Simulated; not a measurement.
# EuF2, PBE: a self-consistent calculation at fixed positions

Program: an electronic-structure code (development build), plane waves with its own PAW datasets. The cell is strained, with displaced atoms. It was generated, and needn't be a real material.

## Input

Lengths are in Å, energies in eV and positions fractional. Keys for the starting density, mixing and convergence are left out.

```yaml
crystal:
  lattice:
    - [0.039446, 2.84354, 2.983775]
    - [3.038898, -0.047616, 3.070837]
    - [3.004588, 2.896292, -0.013306]
  atoms:
    - { symbol: Eu, position: [0.972179, 0.997146, 0.002471] }
    - { symbol: F, position: [0.298385, 0.225463, 0.255888] }
    - { symbol: F, position: [0.757809, 0.728735, 0.748246] }
kpoints:
  mp_grid: { grid: [5, 5, 5], shift: [0.0, 0.5, 0.0] }
magnetization:
  spin_polarized: false
scf:
  occupations: { method: fermi_dirac }
  lower_state_search: "off"
hamiltonian:
  pseudopotentials: { kind: paw }
  xc: pbe
basis:
  ecutwfc: 420
```

## Result

- Free energy: -10381.6938 eV per cell, -3460.5646 eV per atom (its zero depends on the PAW datasets)
- Energy extrapolated to zero smearing: -10381.2744 eV per cell
- Valence electrons: 31
- k-points at the start of the run: 63
- Spin: not polarised

Electrons near each atom are the smooth valence density's integral over a sphere (radii in Å: Eu 1.40, F 0.96). The spheres may overlap, only waves up to 11 Å⁻¹ are summed, and the values aren't ionic charges.

| Atom | Electrons |
|---|---|
| Eu 1 | 14.76 |
| F 2 | 6.71 |
| F 3 | 6.70 |

Long-wave Fourier components of the smooth valence density, as its integral over the cell times exp(-iG·r), in electrons:

| h k l | d, Å | Re | Im |
|---|---|---|---|
| 0 1 0 | 3.499 | 11.1 | 0.22 |
| 0 0 1 | 3.448 | 10.6 | -0.16 |
| 1 1 1 | 3.424 | 12.3 | 1.83 |
| 1 0 0 | 3.366 | 9.07 | 2.12 |
| 1 1 0 | 3.032 | -1.36 | 2.25 |
| 0 1 1 | 3.001 | -1.19 | -1.41 |
| 1 0 1 | 2.893 | -1.16 | 3.52 |
| 1 2 1 | 2.160 | 15.2 | 2.16 |
| 0 1 -1 | 2.129 | 15.1 | 1.55 |
| 1 0 -1 | 2.107 | 14.7 | -0.15 |
| 1 1 2 | 2.085 | 14.6 | 0.56 |
| 1 -1 0 | 2.080 | 14.2 | -1.61 |
| 2 1 1 | 2.058 | 13.7 | 0.41 |
| 1 2 0 | 1.848 | 5.92 | 1.18 |

This state isn't known to be the ground state.
